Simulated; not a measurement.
# Gd3B, PBE: a self-consistent calculation at fixed positions

Program: an electronic-structure code (development build), plane waves with its own PAW datasets. The cell is a known structure type with other elements put in, then strained and with its atoms displaced. It was generated, and needn't be a real material.

## Input

Lengths are in Å, energies in eV and positions fractional. Keys for the starting density, mixing and convergence are left out.

```yaml
crystal:
  lattice:
    - [5.09943, 0.048457, 0.084423]
    - [0.048457, 5.221465, 0.040089]
    - [0.084423, 0.040089, 5.160048]
  atoms:
    - { symbol: Gd, position: [0.970977, 0.492414, 0.469728] }
    - { symbol: Gd, position: [0.489152, 0.971247, 0.516054] }
    - { symbol: Gd, position: [0.535417, 0.507157, 0.04965] }
    - { symbol: B, position: [0.003466, 0.038956, 0.976818] }
kpoints:
  mp_grid: { grid: [4, 4, 4], shift: [0.0, 0.0, 0.0] }
magnetization:
  spin_polarized: false
scf:
  occupations: { method: tetrahedron }
  lower_state_search: "off"
hamiltonian:
  pseudopotentials: { kind: paw }
  xc: pbe
basis:
  ecutwfc: 420
```

## Result

- Free energy: -28126.9985 eV per cell, -7031.7496 eV per atom (its zero depends on the PAW datasets)
- Valence electrons: 57
- k-points at the start of the run: 36
- Spin: not polarised

Electrons near each atom are the smooth valence density's integral over a sphere (radii in Å: Gd 1.40, B 1.15). The spheres may overlap, only waves up to 11 Å⁻¹ are summed, and the values aren't ionic charges.

| Atom | Electrons |
|---|---|
| Gd 1 | 15.81 |
| Gd 2 | 15.78 |
| Gd 3 | 15.81 |
| B 4 | 2.01 |

Long-wave Fourier components of the smooth valence density, as its integral over the cell times exp(-iG·r), in electrons:

| h k l | d, Å | Re | Im |
|---|---|---|---|
| 0 1 0 | 5.220 | -12.5 | 1.99 |
| 0 0 1 | 5.157 | -12.5 | -5.42 |
| 1 0 0 | 5.097 | -11.9 | 4.80 |
| 0 1 1 | 3.697 | -9.88 | 6.02 |
| 1 0 1 | 3.686 | -7.75 | 1.59 |
| 1 1 0 | 3.681 | -10.1 | -9.51 |
| 0 1 -1 | 3.642 | -9.60 | -8.98 |
| 1 -1 0 | 3.614 | -10.3 | -2.02 |
| 1 0 -1 | 3.567 | -10.3 | 0.73 |
| 1 1 1 | 3.046 | 30.4 | -0.06 |
| 1 -1 1 | 2.978 | 30.4 | -3.35 |
| 1 1 -1 | 2.949 | 31.5 | 3.96 |
| 1 -1 -1 | 2.942 | 32.1 | 0.77 |
| 0 2 0 | 2.610 | 28.1 | 2.91 |

This state isn't known to be the ground state.
